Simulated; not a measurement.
# S8Cu4Cd2Ge2, PBE: a self-consistent calculation at fixed positions

Program: an electronic-structure code (development build), plane waves with its own PAW datasets. The cell is strained, with displaced atoms. It was generated, and needn't be a real material.

## Input

Lengths are in Å, energies in eV and positions fractional. Keys for the starting density, mixing and convergence are left out.

```yaml
crystal:
  lattice:
    - [7.786915, -0.198329, 0.10177]
    - [-0.169013, 6.672808, -0.091754]
    - [0.083339, -0.08817, 6.291804]
  atoms:
    - { symbol: S, position: [0.230359, 0.324591, 0.364002] }
    - { symbol: S, position: [0.270962, 0.683052, 0.885435] }
    - { symbol: S, position: [0.787728, 0.34493, 0.354391] }
    - { symbol: S, position: [0.736673, 0.650391, 0.885089] }
    - { symbol: S, position: [0.014107, 0.209787, 0.843398] }
    - { symbol: S, position: [0.496515, 0.791775, 0.34992] }
    - { symbol: Cu, position: [0.24068, 0.308663, 0.006124] }
    - { symbol: Cu, position: [0.235926, 0.670986, 0.522827] }
    - { symbol: Cu, position: [0.73566, 0.294949, 0.012488] }
    - { symbol: Cu, position: [0.731232, 0.673266, 0.485604] }
    - { symbol: S, position: [0.012112, 0.859066, 0.37938] }
    - { symbol: S, position: [0.497109, 0.1253, 0.889557] }
    - { symbol: Cd, position: [0.010045, 0.866722, 0.008685] }
    - { symbol: Cd, position: [0.485508, 0.143743, 0.485594] }
    - { symbol: Ge, position: [0.988597, 0.175052, 0.496464] }
    - { symbol: Ge, position: [0.507593, 0.8093, 0.984215] }
kpoints:
  mp_grid: { grid: [3, 3, 3], shift: [0.0, 0.0, 0.0] }
magnetization:
  spin_polarized: false
scf:
  occupations: { method: fermi_dirac, width: 0.0133 }
  lower_state_search: "off"
hamiltonian:
  pseudopotentials: { kind: paw }
  xc: pbe
basis:
  ecutwfc: 420
```

## Result

- Free energy: -58821.2463 eV per cell, -3676.3279 eV per atom (its zero depends on the PAW datasets)
- Energy extrapolated to zero smearing: -58821.2463 eV per cell
- Valence electrons: 192
- k-points at the start of the run: 14
- Spin: not polarised

Electrons near each atom are the smooth valence density's integral over a sphere (radii in Å: S 1.32, Cu 1.40, Cd 1.40, Ge 1.40). The spheres may overlap, only waves up to 11 Å⁻¹ are summed, and the values aren't ionic charges.

| Atom | Electrons |
|---|---|
| S 1 | 5.46 |
| S 2 | 5.56 |
| S 3 | 5.47 |
| S 4 | 5.39 |
| S 5 | 5.56 |
| S 6 | 5.46 |
| Cu 7 | 18.69 |
| Cu 8 | 18.49 |
| Cu 9 | 18.63 |
| Cu 10 | 18.51 |
| S 11 | 5.50 |
| S 12 | 5.48 |
| Cd 13 | 18.84 |
| Cd 14 | 18.72 |
| Ge 15 | 13.40 |
| Ge 16 | 13.50 |

Long-wave Fourier components of the smooth valence density, as the integral over the cell of the density times exp(-iG·r), in electrons:

| h k l | d, Å | Re | Im |
|---|---|---|---|
| 1 0 0 | 7.777 | -0.37 | -2.58 |
| 0 1 0 | 6.665 | 4.75 | -2.18 |
| 0 0 1 | 6.288 | 1.37 | -4.06 |
| 1 -1 0 | 5.191 | 1.28 | -1.26 |
| 1 0 1 | 4.952 | 11.4 | -0.49 |
| 1 1 0 | 4.940 | 1.59 | -0.89 |
| 1 0 -1 | 4.831 | 2.30 | 1.18 |
| 0 1 -1 | 4.636 | 8.55 | -13.8 |
| 0 1 1 | 4.514 | 0.68 | -14.7 |
| 1 -1 1 | 4.080 | 3.45 | -3.15 |
| 1 -1 -1 | 3.931 | 11.8 | 4.55 |
| 1 1 -1 | 3.892 | 10.1 | -0.12 |
| 2 0 0 | 3.889 | -10.6 | -9.78 |
| 1 1 1 | 3.877 | 10.6 | 2.30 |

This state isn't known to be the ground state.
